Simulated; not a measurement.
# LaRu2Si2, r2SCAN: a self-consistent calculation at fixed positions

Program: an electronic-structure code (development build), plane waves with its own PAW datasets. The cell matches entry 1538187 of the Crystallography Open Database, at 1.030 times its volume per atom.

## Input

Lengths are in Å, energies in eV and positions fractional. Keys for the starting density, mixing and convergence are left out.

```yaml
crystal:
  lattice:
    - [0.0, 4.261583, 0.0]
    - [4.261583, 0.0, 0.0]
    - [2.130791, 2.130791, -5.024801]
  atoms:
    - { symbol: La, position: [0.0, 0.0, 0.0] }
    - { symbol: Ru, position: [0.75, 0.25, 0.5] }
    - { symbol: Ru, position: [0.25, 0.75, 0.5] }
    - { symbol: Si, position: [0.375, 0.375, 0.25] }
    - { symbol: Si, position: [0.625, 0.625, 0.75] }
kpoints:
  mp_grid: { grid: [5, 5, 4], shift: [0.5, 0.5, 0.5] }
magnetization:
  spin_polarized: false
scf:
  occupations: { method: fermi_dirac }
  lower_state_search: "off"
hamiltonian:
  pseudopotentials: { kind: paw }
  xc: r2scan
basis:
  ecutwfc: 500
```

## Result

- Free energy: -19328.5904 eV per cell, -3865.7181 eV per atom (its zero depends on the PAW datasets)
- Energy extrapolated to zero smearing: -19328.5430 eV per cell
- Valence electrons: 51
- k-points at the start of the run: 30
- Spin: not polarised

Electrons near each atom are the smooth valence density's integral over a sphere (radii in Å: La 1.40, Ru 1.40, Si 1.40). The spheres may overlap, only waves up to 11 Å⁻¹ are summed, and the values aren't ionic charges.

| Atom | Electrons |
|---|---|
| La 1 | 8.19 |
| Ru 2 | 15.27 |
| Ru 3 | 15.27 |
| Si 4 | 3.72 |
| Si 5 | 3.72 |

Long-wave Fourier components of the smooth valence density, as its integral over the cell times exp(-iG·r), in electrons:

| h k l | d, Å | Re | Im |
|---|---|---|---|
| 0 0 1 | 5.025 | -19.3 | 0.00 |
| 0 1 0 | 3.923 | 3.11 | 0.00 |
| 0 1 1 | 3.923 | 3.11 | 0.00 |
| 1 0 0 | 3.923 | 3.11 | 0.00 |
| 1 0 1 | 3.923 | 3.11 | 0.00 |
| 1 1 1 | 3.013 | -13.3 | 0.00 |
| 1 -1 0 | 3.013 | -13.3 | 0.00 |
| 0 1 -1 | 2.634 | 4.06 | 0.00 |
| 1 0 2 | 2.634 | 4.06 | 0.00 |
| 1 0 -1 | 2.634 | 4.06 | 0.00 |
| 0 1 2 | 2.634 | 4.06 | 0.00 |
| 1 1 0 | 2.584 | 19.5 | 0.00 |
| 1 -1 1 | 2.584 | 19.5 | 0.00 |
| 1 -1 -1 | 2.584 | 19.5 | 0.00 |

This state isn't known to be the ground state.
